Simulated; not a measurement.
# Pt3Mn, r2SCAN: a self-consistent calculation at fixed positions

Program: an electronic-structure code (development build), plane waves with its own PAW datasets. The cell is a known structure type with other elements put in, at an estimated volume. It was generated, and needn't be a real material.

## Input

Lengths are in Å, energies in eV and positions fractional. Keys for the starting density, mixing and convergence are left out.

```yaml
crystal:
  lattice:
    - [3.794719, 0.0, 0.0]
    - [0.0, 3.794719, 0.0]
    - [0.0, 0.0, 3.794719]
  atoms:
    - { symbol: Pt, position: [0.0, 0.5, 0.5] }
    - { symbol: Pt, position: [0.5, 0.0, 0.5] }
    - { symbol: Pt, position: [0.5, 0.5, 0.0] }
    - { symbol: Mn, position: [0.0, 0.0, 0.0] }
kpoints:
  mp_grid: { grid: [5, 5, 5], shift: [0.5, 0.5, 0.5] }
magnetization:
  spin_polarized: false
scf:
  occupations: { method: fermi_dirac, width: 0.1481 }
  lower_state_search: "off"
hamiltonian:
  pseudopotentials: { kind: paw }
  xc: r2scan
basis:
  ecutwfc: 500
```

## Result

- Free energy: -41513.9460 eV per cell, -10378.4865 eV per atom (its zero depends on the PAW datasets)
- Energy extrapolated to zero smearing: -41513.7206 eV per cell
- Valence electrons: 69
- k-points at the start of the run: 10
- Spin: not polarised

Electrons near each atom are the smooth valence density's integral over a sphere (radii in Å: Pt 1.40, Mn 1.40). The spheres may overlap, only waves up to 11 Å⁻¹ are summed, and the values aren't ionic charges.

| Atom | Electrons |
|---|---|
| Pt 1 | 17.32 |
| Pt 2 | 17.32 |
| Pt 3 | 17.32 |
| Mn 4 | 14.74 |

Long-wave Fourier components of the smooth valence density, as its integral over the cell times exp(-iG·r), in electrons:

| h k l | d, Å | Re | Im |
|---|---|---|---|
| 0 0 1 | 3.795 | -1.20 | 0.00 |
| 0 1 0 | 3.795 | -1.20 | 0.00 |
| 1 0 0 | 3.795 | -1.20 | 0.00 |
| 0 1 1 | 2.683 | -0.05 | 0.00 |
| 0 1 -1 | 2.683 | -0.05 | 0.00 |
| 1 0 1 | 2.683 | -0.05 | 0.00 |
| 1 0 -1 | 2.683 | -0.05 | 0.00 |
| 1 1 0 | 2.683 | -0.05 | 0.00 |
| 1 -1 0 | 2.683 | -0.05 | 0.00 |
| 1 1 1 | 2.191 | 30.3 | 0.00 |
| 1 1 -1 | 2.191 | 30.3 | 0.00 |
| 1 -1 1 | 2.191 | 30.3 | 0.00 |
| 1 -1 -1 | 2.191 | 30.3 | 0.00 |
| 0 0 2 | 1.897 | 24.4 | 0.00 |

This state isn't known to be the ground state.
